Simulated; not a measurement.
# Fe2Cr4O8, PBE +U: a self-consistent calculation at fixed positions

Program: an electronic-structure code (development build), plane waves with its own PAW datasets. The cell matches entry 9007325 of the Crystallography Open Database, at 0.973 times its volume per atom.

## Input

Lengths are in Å, energies in eV and positions fractional. Keys for the starting density, mixing and convergence are left out.

```yaml
crystal:
  lattice:
    - [0.0, 4.15044577, 4.15044577]
    - [4.15044577, 0.0, 4.15044577]
    - [4.15044577, 4.15044577, 0.0]
  atoms:
    - { symbol: Fe, position: [0.125, 0.125, 0.125], spin: 4.0 }
    - { symbol: Fe, position: [0.875, 0.875, 0.875], spin: 4.0 }
    - { symbol: Cr, position: [0.5, 0.5, 0.5], spin: 3.0 }
    - { symbol: Cr, position: [0.0, 0.5, 0.5], spin: -3.0 }
    - { symbol: Cr, position: [0.5, 0.5, 0.0], spin: -3.0 }
    - { symbol: Cr, position: [0.5, 0.0, 0.5], spin: -3.0 }
    - { symbol: O, position: [0.26265, 0.26265, 0.26265] }
    - { symbol: O, position: [0.28795, 0.73735, 0.73735] }
    - { symbol: O, position: [0.26265, 0.26265, 0.71205] }
    - { symbol: O, position: [0.73735, 0.28795, 0.73735] }
    - { symbol: O, position: [0.71205, 0.26265, 0.26265] }
    - { symbol: O, position: [0.73735, 0.73735, 0.73735] }
    - { symbol: O, position: [0.26265, 0.71205, 0.26265] }
    - { symbol: O, position: [0.73735, 0.73735, 0.28795] }
kpoints:
  mp_grid: { grid: [4, 4, 4], shift: [0.0, 0.0, 0.0] }
magnetization:
  spin_polarized: true
scf:
  occupations: { method: fermi_dirac }
hamiltonian:
  pseudopotentials: { kind: paw }
  xc: pbe
  hubbard:
    projectors: atomic
    sites:
      - { species: Cr, l: d, u: 3.65, j: 0.58 }
      - { species: Fe, l: d, u: 6.77, j: 0.57 }
basis:
  ecutwfc: 420
```

## Result

- Free energy: -27003.0513 eV per cell, -1928.7894 eV per atom (its zero depends on the PAW datasets)
- Energy extrapolated to zero smearing: -27003.0513 eV per cell
- Valence electrons: 136
- k-points at the start of the run: 36 (the crystal's symmetry wasn't imposed)
- Spin: collinear
- Total spin moment of the cell: about 2.0 μB

Electrons near each atom are the smooth valence density's integral over a sphere (radii in Å: Fe 1.40, Cr 1.40, O 0.95). The spheres may overlap, only waves up to 11 Å⁻¹ are summed, and the values aren't ionic charges. The spin moments are the program's own, from other spheres that don't overlap.

| Atom | Electrons | Spin moment, μB |
|---|---|---|
| Fe 1 | 15.68 | 3.30 |
| Fe 2 | 15.68 | 3.30 |
| Cr 3 | 14.25 | 2.38 |
| Cr 4 | 14.26 | -2.37 |
| Cr 5 | 14.26 | -2.36 |
| Cr 6 | 14.26 | -2.36 |
| O 7 | 5.81 | 0.02 |
| O 8 | 5.81 | 0.02 |
| O 9 | 5.81 | 0.02 |
| O 10 | 5.81 | 0.02 |
| O 11 | 5.81 | 0.02 |
| O 12 | 5.81 | 0.02 |
| O 13 | 5.81 | 0.02 |
| O 14 | 5.81 | 0.02 |

Long-wave Fourier components of the smooth valence density, as its integral over the cell times exp(-iG·r), in electrons:

| h k l | d, Å | Re | Im |
|---|---|---|---|
| 0 0 1 | 4.793 | -9.07 | 0.00 |
| 0 1 0 | 4.793 | -9.07 | 0.00 |
| 1 0 0 | 4.793 | -9.07 | 0.00 |
| 1 1 1 | 4.793 | 9.08 | 0.00 |
| 0 1 -1 | 2.935 | 23.1 | 0.00 |
| 1 0 -1 | 2.935 | 23.2 | 0.00 |
| 1 1 2 | 2.935 | -23.3 | 0.00 |
| 1 2 1 | 2.935 | -23.3 | 0.00 |
| 1 -1 0 | 2.935 | 23.2 | 0.00 |
| 2 1 1 | 2.935 | -23.1 | 0.00 |
| 0 1 2 | 2.503 | -29.6 | 0.00 |
| 0 2 1 | 2.503 | -29.6 | 0.00 |
| 1 0 2 | 2.503 | -29.4 | 0.00 |
| 1 1 -1 | 2.503 | 29.4 | 0.00 |

This state isn't known to be the ground state.
